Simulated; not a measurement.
# C4O4, PBE: a self-consistent calculation at fixed positions

Program: an electronic-structure code (development build), plane waves with its own PAW datasets. The cell is strained, with displaced atoms. It was generated, and needn't be a real material.

## Input

Lengths are in Å, energies in eV and positions fractional. Keys for the starting density, mixing and convergence are left out.

```yaml
crystal:
  lattice:
    - [5.47136787, -0.03539421, 0.03714199]
    - [-0.03539421, 5.55962539, 0.06329509]
    - [0.03714199, 0.06329509, 5.44918494]
  atoms:
    - { symbol: C, position: [0.94761669, 0.94689669, 0.96239636] }
    - { symbol: C, position: [0.56531949, 0.02882769, 0.46901768] }
    - { symbol: C, position: [0.47148832, 0.55179222, 0.02798347] }
    - { symbol: C, position: [0.04156878, 0.4602611, 0.54761856] }
    - { symbol: O, position: [0.06901672, 0.0637952, 0.04389283] }
    - { symbol: O, position: [0.42324892, 0.93392272, 0.56510173] }
    - { symbol: O, position: [0.56135229, 0.42245303, 0.95573287] }
    - { symbol: O, position: [0.91597745, 0.57442646, 0.43094718] }
kpoints:
  mp_grid: { grid: [4, 3, 4], shift: [0.0, 0.0, 0.5] }
magnetization:
  spin_polarized: false
scf:
  occupations: { method: methfessel_paxton, width: 0.0143 }
  lower_state_search: "off"
hamiltonian:
  pseudopotentials: { kind: paw }
  xc: pbe
basis:
  ecutwfc: 420
```

## Result

- Free energy: -3262.7788 eV per cell, -407.8473 eV per atom (its zero depends on the PAW datasets)
- Energy extrapolated to zero smearing: -3262.7788 eV per cell
- Valence electrons: 40
- k-points at the start of the run: 24
- Spin: not polarised

Electrons near each atom are the smooth valence density's integral over a sphere (radii in Å: C 1.06, O 0.95). The spheres may overlap, only waves up to 11 Å⁻¹ are summed, and the values aren't ionic charges.

| Atom | Electrons |
|---|---|
| C 1 | 5.32 |
| C 2 | 5.17 |
| C 3 | 5.78 |
| C 4 | 4.73 |
| O 5 | 6.20 |
| O 6 | 6.14 |
| O 7 | 6.36 |
| O 8 | 5.99 |

Long-wave Fourier components of the smooth valence density, as its integral over the cell times exp(-iG·r), in electrons:

| h k l | d, Å | Re | Im |
|---|---|---|---|
| 0 1 0 | 5.558 | 0.40 | 0.77 |
| 1 0 0 | 5.471 | -0.22 | 0.93 |
| 0 0 1 | 5.448 | 0.69 | 0.39 |
| 0 1 1 | 3.936 | 0.15 | -3.86 |
| 1 -1 0 | 3.925 | 0.62 | -4.89 |
| 1 0 1 | 3.887 | 0.85 | -3.92 |
| 1 1 0 | 3.874 | 0.14 | -4.30 |
| 0 1 -1 | 3.846 | -0.50 | -5.76 |
| 1 0 -1 | 3.834 | -1.23 | 3.08 |
| 1 1 1 | 3.196 | 22.0 | 1.17 |
| 1 -1 -1 | 3.194 | 22.4 | 0.81 |
| 1 -1 1 | 3.175 | 21.2 | -1.25 |
| 1 1 -1 | 3.119 | 21.5 | -0.31 |
| 0 2 0 | 2.779 | 17.0 | 0.43 |

This state isn't known to be the ground state.
